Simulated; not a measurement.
# Sn2Tm2Pd4, PBE: a self-consistent calculation at fixed positions

Program: an electronic-structure code (development build), plane waves with its own PAW datasets. The cell matches entry 1522425 of the Crystallography Open Database, at 1.023 times its volume per atom.

## Input

Lengths are in Å, energies in eV and positions fractional. Keys for the starting density, mixing and convergence are left out.

```yaml
crystal:
  lattice:
    - [3.39572646, 3.39572646, 6.79145292]
    - [-3.39572646, 3.39572646, 0.0]
    - [3.39572646, 3.39572646, 0.0]
  atoms:
    - { symbol: Sn, position: [0.0, 0.0, 0.0] }
    - { symbol: Sn, position: [0.5, 0.5, 0.0] }
    - { symbol: Tm, position: [0.0, 0.5, 0.5] }
    - { symbol: Tm, position: [0.5, 0.0, 0.5] }
    - { symbol: Pd, position: [0.25, 0.0, 0.25] }
    - { symbol: Pd, position: [0.75, 0.5, 0.25] }
    - { symbol: Pd, position: [0.25, 0.5, 0.75] }
    - { symbol: Pd, position: [0.75, 0.0, 0.75] }
kpoints:
  mp_grid: { grid: [3, 4, 5], shift: [0.5, 0.0, 0.0] }
magnetization:
  spin_polarized: true
scf:
  occupations: { method: fermi_dirac }
hamiltonian:
  pseudopotentials: { kind: paw }
  xc: pbe
basis:
  ecutwfc: 420
```

## Result

- Free energy: -65769.3607 eV per cell, -8221.1701 eV per atom (its zero depends on the PAW datasets)
- Energy extrapolated to zero smearing: -65769.0930 eV per cell
- Valence electrons: 146
- k-points at the start of the run: 31 (the crystal's symmetry wasn't imposed)
- Spin: collinear
- Total spin moment of the cell: about 3.0 μB

Electrons near each atom are the smooth valence density's integral over a sphere (radii in Å: Sn 1.40, Tm 1.40, Pd 1.40). The spheres may overlap, only waves up to 11 Å⁻¹ are summed, and the values aren't ionic charges. The spin moments are the program's own, from other spheres that don't overlap.

| Atom | Electrons | Spin moment, μB |
|---|---|---|
| Sn 1 | 12.25 | 0.00 |
| Sn 2 | 12.25 | 0.00 |
| Tm 3 | 20.96 | 1.46 |
| Tm 4 | 20.96 | 1.46 |
| Pd 5 | 17.24 | 0.00 |
| Pd 6 | 17.24 | 0.00 |
| Pd 7 | 17.24 | 0.00 |
| Pd 8 | 17.24 | 0.00 |

Long-wave Fourier components of the smooth valence density, as its integral over the cell times exp(-iG·r), in electrons:

| h k l | d, Å | Re | Im |
|---|---|---|---|
| 0 0 1 | 3.921 | -16.1 | 0.00 |
| 1 1 0 | 3.921 | -16.1 | 0.00 |
| 1 -1 0 | 3.921 | -16.1 | 0.00 |
| 2 0 1 | 3.921 | -16.1 | 0.00 |
| 1 -1 1 | 3.396 | 0.53 | 0.00 |
| 1 1 1 | 3.396 | 0.53 | 0.00 |
| 2 0 0 | 3.396 | 0.55 | 0.00 |
| 0 2 0 | 2.401 | 77.7 | 0.00 |
| 1 1 -1 | 2.401 | 77.7 | 0.00 |
| 1 -1 -1 | 2.401 | 77.7 | 0.00 |
| 2 0 2 | 2.401 | 77.7 | 0.00 |
| 3 1 1 | 2.401 | 77.7 | 0.00 |
| 3 -1 1 | 2.401 | 77.7 | 0.00 |
| 0 2 1 | 2.048 | -13.0 | 0.00 |

This state isn't known to be the ground state. An open f shell has many self-consistent states, and a run often ends in a higher one.
